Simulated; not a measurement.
# Na3GaF6, LDA with spin-orbit coupling: a self-consistent calculation at fixed positions

Program: an electronic-structure code (development build), plane waves with its own PAW datasets. The cell is a known structure type with other elements put in, then strained and with its atoms displaced. It was generated, and needn't be a real material.

## Input

Lengths are in Å, energies in eV and positions fractional. Keys for the starting density, mixing and convergence are left out.

```yaml
crystal:
  lattice:
    - [0.145704, 3.873332, 4.090433]
    - [4.127249, 0.0946, 4.141536]
    - [4.113256, 3.910443, 0.108594]
  atoms:
    - { symbol: Na, position: [0.745077, 0.755206, 0.746762] }
    - { symbol: Na, position: [0.261342, 0.25623, 0.242351] }
    - { symbol: Na, position: [0.004662, 0.00282, 0.992644] }
    - { symbol: Ga, position: [0.483494, 0.504839, 0.505494] }
    - { symbol: F, position: [0.294417, 0.69863, 0.711622] }
    - { symbol: F, position: [0.707737, 0.301976, 0.702968] }
    - { symbol: F, position: [0.707745, 0.290949, 0.292545] }
    - { symbol: F, position: [0.290053, 0.6997, 0.306915] }
    - { symbol: F, position: [0.693101, 0.713354, 0.298477] }
    - { symbol: F, position: [0.295664, 0.298044, 0.699405] }
kpoints:
  mp_grid: { grid: [4, 4, 4], shift: [0.5, 0.5, 0.0] }
magnetization:
  noncollinear: true
  spin_orbit: true
scf:
  occupations: { method: fermi_dirac }
hamiltonian:
  pseudopotentials: { kind: paw_fr }
  xc: lda
basis:
  ecutwfc: 420
```

## Result

- Free energy: -12873.3061 eV per cell, -1287.3306 eV per atom (its zero depends on the PAW datasets)
- Energy extrapolated to zero smearing: -12873.3061 eV per cell
- Valence electrons: 82
- k-points at the start of the run: 32
- Spin: spinor wavefunctions, with every site's spin moment under 0.01 μB

Electrons near each atom are the smooth valence density's integral over a sphere (radii in Å: Na 1.40, Ga 1.40, F 0.96). The spheres may overlap, only waves up to 11 Å⁻¹ are summed, and the values aren't ionic charges.

| Atom | Electrons |
|---|---|
| Na 1 | 8.10 |
| Na 2 | 8.10 |
| Na 3 | 8.37 |
| Ga 4 | 19.07 |
| F 5 | 6.88 |
| F 6 | 6.88 |
| F 7 | 6.80 |
| F 8 | 7.00 |
| F 9 | 6.82 |
| F 10 | 6.89 |

Long-wave Fourier components of the smooth valence density, as its integral over the cell times exp(-iG·r), in electrons:

| h k l | d, Å | Re | Im |
|---|---|---|---|
| 1 1 1 | 4.729 | -12.8 | -0.38 |
| 0 1 0 | 4.579 | -14.1 | 0.19 |
| 0 0 1 | 4.566 | -14.0 | 0.85 |
| 1 0 0 | 4.508 | -14.4 | -1.39 |
| 1 1 0 | 4.059 | 17.5 | 1.58 |
| 0 1 1 | 4.043 | 17.1 | -1.46 |
| 1 0 1 | 3.843 | 17.1 | 1.13 |
| 1 2 1 | 2.922 | 20.8 | -1.33 |
| 1 1 2 | 2.833 | 20.7 | 1.18 |
| 1 0 -1 | 2.810 | 20.7 | 0.10 |
| 2 1 1 | 2.810 | 20.5 | 0.41 |
| 0 1 -1 | 2.772 | 21.1 | -0.64 |
| 1 -1 0 | 2.741 | 20.4 | 2.27 |
| 1 2 2 | 2.480 | -0.11 | 0.81 |

This state isn't known to be the ground state.
